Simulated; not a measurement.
# Lu2Br2O2, r2SCAN: a self-consistent calculation at fixed positions

Program: an electronic-structure code (development build), plane waves with its own PAW datasets. The cell matches entry 2214421 of the Crystallography Open Database, at 0.972 times its volume per atom.

## Input

Lengths are in Å, energies in eV and positions fractional. Keys for the starting density, mixing and convergence are left out.

```yaml
crystal:
  lattice:
    - [3.729435, 0.0, 0.0]
    - [0.0, 3.729435, 0.0]
    - [0.0, 0.0, 8.275965]
  atoms:
    - { symbol: Lu, position: [0.75, 0.75, 0.36724] }
    - { symbol: Lu, position: [0.25, 0.25, 0.63276] }
    - { symbol: Br, position: [0.25, 0.25, 0.1718] }
    - { symbol: Br, position: [0.75, 0.75, 0.8282] }
    - { symbol: O, position: [0.75, 0.25, 0.5] }
    - { symbol: O, position: [0.25, 0.75, 0.5] }
kpoints:
  mp_grid: { grid: [5, 5, 2], shift: [0.5, 0.5, 0.0] }
magnetization:
  spin_polarized: false
scf:
  occupations: { method: gaussian, width: 0.1163 }
  lower_state_search: "off"
hamiltonian:
  pseudopotentials: { kind: paw }
  xc: r2scan
total_charge: -1
basis:
  ecutwfc: 500
```

## Result

- Free energy: -36210.3893 eV per cell, -6035.0649 eV per atom (its zero depends on the PAW datasets)
- Energy extrapolated to zero smearing: -36210.3738 eV per cell
- Valence electrons: 77
- k-points at the start of the run: 12
- Spin: not polarised

Electrons near each atom are the smooth valence density's integral over a sphere (radii in Å: Lu 1.40, Br 1.40, O 0.95). The spheres may overlap, only waves up to 11 Å⁻¹ are summed, and the values aren't ionic charges.

| Atom | Electrons |
|---|---|
| Lu 1 | 23.25 |
| Lu 2 | 23.25 |
| Br 3 | 6.22 |
| Br 4 | 6.22 |
| O 5 | 5.90 |
| O 6 | 5.90 |

Long-wave Fourier components of the smooth valence density, as its integral over the cell times exp(-iG·r), in electrons:

| h k l | d, Å | Re | Im |
|---|---|---|---|
| 0 0 1 | 8.276 | -37.2 | 0.00 |
| 0 0 2 | 4.138 | 1.81 | 0.00 |
| 0 1 1 | 3.400 | 21.0 | 0.00 |
| 0 1 -1 | 3.400 | -21.0 | 0.00 |
| 1 0 1 | 3.400 | 21.0 | 0.00 |
| 1 0 -1 | 3.400 | -21.0 | 0.00 |
| 0 1 2 | 2.770 | -36.7 | 0.00 |
| 0 1 -2 | 2.770 | 36.7 | 0.00 |
| 1 0 2 | 2.770 | -36.7 | 0.00 |
| 1 0 -2 | 2.770 | 36.7 | 0.00 |
| 0 0 3 | 2.759 | 12.7 | 0.00 |
| 1 1 0 | 2.637 | -27.9 | 0.00 |
| 1 -1 0 | 2.637 | 27.9 | 0.00 |
| 1 1 1 | 2.513 | 10.8 | 0.00 |

This state isn't known to be the ground state.
